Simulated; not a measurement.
# Bi2Ga4O8, PBE: a self-consistent calculation at fixed positions

Program: an electronic-structure code (development build), plane waves with its own PAW datasets. The cell is a slab in vacuum. It was generated, and needn't be a real material.

## Input

Lengths are in Å, energies in eV and positions fractional. Keys for the starting density, mixing and convergence are left out.

```yaml
crystal:
  lattice:
    - [5.240352, 0.0, 0.0]
    - [2.714809, -9.872653, 0.0]
    - [0.0, 0.0, 13.368497]
  atoms:
    - { symbol: Bi, position: [0.77883, 0.09886, 0.214033] }
    - { symbol: Bi, position: [0.899175, 0.717879, 0.048679] }
    - { symbol: Ga, position: [0.29992, 0.03572, 0.032741] }
    - { symbol: Ga, position: [0.370997, 0.802644, 0.203448] }
    - { symbol: Ga, position: [0.562038, 0.482154, 0.085492] }
    - { symbol: Ga, position: [0.143837, 0.333056, 0.156199] }
    - { symbol: O, position: [0.162312, 0.979459, 0.141829] }
    - { symbol: O, position: [0.031227, 0.247003, 0.260114] }
    - { symbol: O, position: [0.752838, 0.816506, 0.229701] }
    - { symbol: O, position: [0.854747, 0.449618, 0.074203] }
    - { symbol: O, position: [0.285552, 0.645009, 0.277816] }
    - { symbol: O, position: [0.372309, 0.419465, 0.192738] }
    - { symbol: O, position: [0.478798, 0.699482, 0.082493] }
    - { symbol: O, position: [0.312921, 0.216091, 0.066423] }
kpoints:
  mp_grid: { grid: [4, 2, 1], shift: [0.5, 0.0, 0.0] }
magnetization:
  spin_polarized: false
scf:
  occupations: { method: methfessel_paxton, width: 0.0727 }
  lower_state_search: "off"
hamiltonian:
  pseudopotentials: { kind: paw }
  xc: pbe
basis:
  ecutwfc: 420
```

## Result

- Free energy: -44452.0601 eV per cell, -3175.1472 eV per atom (its zero depends on the PAW datasets)
- Energy extrapolated to zero smearing: -44452.0633 eV per cell
- Valence electrons: 130
- k-points at the start of the run: 4
- Spin: not polarised

Electrons near each atom are the smooth valence density's integral over a sphere (radii in Å: Bi 1.40, Ga 1.40, O 0.95). The spheres may overlap, only waves up to 11 Å⁻¹ are summed, and the values aren't ionic charges.

| Atom | Electrons |
|---|---|
| Bi 1 | 12.48 |
| Bi 2 | 12.48 |
| Ga 3 | 12.42 |
| Ga 4 | 12.25 |
| Ga 5 | 13.64 |
| Ga 6 | 13.64 |
| O 7 | 5.69 |
| O 8 | 5.55 |
| O 9 | 5.39 |
| O 10 | 5.95 |
| O 11 | 5.31 |
| O 12 | 5.64 |
| O 13 | 5.60 |
| O 14 | 5.67 |

Long-wave Fourier components of the smooth valence density, as its integral over the cell times exp(-iG·r), in electrons:

| h k l | d, Å | Re | Im |
|---|---|---|---|
| 0 0 1 | 13.368 | 71.6 | -86.0 |
| 0 1 0 | 9.873 | -0.69 | 2.41 |
| 0 1 1 | 7.942 | -4.40 | 1.70 |
| 0 1 -1 | 7.942 | -2.57 | 2.16 |
| 0 0 2 | 6.684 | -10.9 | -66.9 |
| 0 1 2 | 5.535 | -9.45 | 10.6 |
| 0 1 -2 | 5.535 | -3.32 | -2.67 |
| 1 1 0 | 5.077 | -2.47 | -17.3 |
| 1 0 0 | 5.053 | -4.05 | -16.2 |
| 0 2 0 | 4.936 | -7.87 | 1.24 |
| 1 1 1 | 4.746 | -18.2 | -21.4 |
| 1 1 -1 | 4.746 | -2.84 | -8.62 |
| 1 0 1 | 4.726 | -15.4 | -7.14 |
| 1 0 -1 | 4.726 | 5.83 | -10.7 |

This state isn't known to be the ground state.
